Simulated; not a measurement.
# Sn2Ho2Ti2, r2SCAN: a self-consistent calculation at fixed positions

Program: an electronic-structure code (development build), plane waves with its own PAW datasets. The cell is a known structure type with other elements put in, at an estimated volume. It was generated, and needn't be a real material.

## Input

Lengths are in Å, energies in eV and positions fractional. Keys for the starting density, mixing and convergence are left out.

```yaml
crystal:
  lattice:
    - [4.260477, 0.0, 0.0]
    - [0.0, 4.260477, 0.0]
    - [0.0, 0.0, 8.019036]
  atoms:
    - { symbol: Sn, position: [0.25, 0.25, 0.253] }
    - { symbol: Sn, position: [0.75, 0.75, 0.747] }
    - { symbol: Ho, position: [0.25, 0.25, 0.658] }
    - { symbol: Ho, position: [0.75, 0.75, 0.342] }
    - { symbol: Ti, position: [0.75, 0.25, 0.0] }
    - { symbol: Ti, position: [0.25, 0.75, 0.0] }
kpoints:
  mp_grid: { grid: [4, 4, 3], shift: [0.0, 0.0, 0.5] }
magnetization:
  spin_polarized: false
scf:
  occupations: { method: fermi_dirac }
  lower_state_search: standard
hamiltonian:
  pseudopotentials: { kind: paw }
  xc: r2scan
basis:
  ecutwfc: 500
```

## Result

- Free energy: -39745.0895 eV per cell, -6624.1816 eV per atom (its zero depends on the PAW datasets)
- Energy extrapolated to zero smearing: -39744.6380 eV per cell
- Valence electrons: 94
- k-points at the start of the run: 26 (the crystal's symmetry wasn't imposed)
- Spin: not polarised

Electrons near each atom are the smooth valence density's integral over a sphere (radii in Å: Sn 1.40, Ho 1.40, Ti 1.40). The spheres may overlap, only waves up to 11 Å⁻¹ are summed, and the values aren't ionic charges.

| Atom | Electrons |
|---|---|
| Sn 1 | 12.54 |
| Sn 2 | 12.54 |
| Ho 3 | 18.88 |
| Ho 4 | 18.88 |
| Ti 5 | 10.68 |
| Ti 6 | 10.68 |

Long-wave Fourier components of the smooth valence density, as its integral over the cell times exp(-iG·r), in electrons:

| h k l | d, Å | Re | Im |
|---|---|---|---|
| 0 0 1 | 8.019 | 0.44 | 0.00 |
| 0 0 2 | 4.010 | -15.6 | 0.00 |
| 0 1 1 | 3.762 | 6.44 | 0.00 |
| 0 1 -1 | 3.762 | -6.44 | 0.00 |
| 1 0 1 | 3.762 | 6.44 | 0.00 |
| 1 0 -1 | 3.762 | -6.44 | 0.00 |
| 1 1 0 | 3.013 | -29.2 | -0.01 |
| 1 -1 0 | 3.013 | 29.2 | 0.01 |
| 0 1 2 | 2.920 | -23.5 | 0.00 |
| 0 1 -2 | 2.920 | 23.5 | 0.00 |
| 1 0 2 | 2.920 | -23.5 | -0.01 |
| 1 0 -2 | 2.920 | 23.5 | 0.01 |
| 1 1 1 | 2.820 | 28.2 | 0.00 |
| 1 1 -1 | 2.820 | 28.2 | 0.00 |

This state isn't known to be the ground state.
